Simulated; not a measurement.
# Ba2Ag2Bi2, PBE: a self-consistent calculation at fixed positions

Program: an electronic-structure code (development build), plane waves with its own PAW datasets. The cell is disordered. It was generated, and needn't be a real material.

## Input

Lengths are in Å, energies in eV and positions fractional. Keys for the starting density, mixing and convergence are left out.

```yaml
crystal:
  lattice:
    - [5.94568, 0.780702, 1.600204]
    - [0.36716, 6.633062, 0.652294]
    - [-1.345946, -0.246777, 5.115883]
  atoms:
    - { symbol: Ba, position: [0.442148, 0.856726, 0.951538] }
    - { symbol: Ba, position: [0.989354, 0.65702, 0.299917] }
    - { symbol: Ag, position: [0.51626, 0.532778, 0.476021] }
    - { symbol: Ag, position: [0.090054, 0.138205, 0.352801] }
    - { symbol: Bi, position: [0.911264, 0.345483, 0.821951] }
    - { symbol: Bi, position: [0.627348, 0.089664, 0.443581] }
kpoints:
  mp_grid: { grid: [3, 3, 4], shift: [0.5, 0.0, 0.0] }
magnetization:
  spin_polarized: false
scf:
  occupations: { method: fermi_dirac }
  lower_state_search: "off"
hamiltonian:
  pseudopotentials: { kind: paw }
  xc: pbe
basis:
  ecutwfc: 420
```

## Result

- Free energy: -51873.9607 eV per cell, -8645.6601 eV per atom (its zero depends on the PAW datasets)
- Energy extrapolated to zero smearing: -51873.8933 eV per cell
- Valence electrons: 88
- k-points at the start of the run: 19
- Spin: not polarised

Electrons near each atom are the smooth valence density's integral over a sphere (radii in Å: Ba 1.40, Ag 1.40, Bi 1.40). The spheres may overlap, only waves up to 11 Å⁻¹ are summed, and the values aren't ionic charges.

| Atom | Electrons |
|---|---|
| Ba 1 | 7.38 |
| Ba 2 | 7.41 |
| Ag 3 | 18.01 |
| Ag 4 | 17.99 |
| Bi 5 | 12.83 |
| Bi 6 | 12.88 |

Long-wave Fourier components of the smooth valence density, as the integral over the cell of the density times exp(-iG·r), in electrons:

| h k l | d, Å | Re | Im |
|---|---|---|---|
| 0 1 0 | 6.532 | -1.61 | -14.9 |
| 1 0 0 | 6.077 | -0.27 | 6.21 |
| 0 0 1 | 5.293 | -28.0 | -13.4 |
| 1 1 0 | 4.982 | 8.88 | -22.3 |
| 0 1 1 | 4.184 | 2.09 | -2.39 |
| 1 -1 0 | 4.058 | 2.79 | 10.8 |
| 0 1 -1 | 4.044 | 1.96 | 17.7 |
| 1 0 -1 | 4.006 | 19.0 | 0.93 |
| 1 0 1 | 3.977 | 3.77 | -6.81 |
| 1 1 1 | 3.666 | -8.73 | -6.59 |
| 1 1 -1 | 3.591 | -17.7 | -4.04 |
| 0 2 0 | 3.266 | 8.29 | -18.1 |
| 1 -1 -1 | 3.262 | -16.2 | 14.3 |
| 1 -1 1 | 3.180 | -21.4 | -16.6 |

This state isn't known to be the ground state.
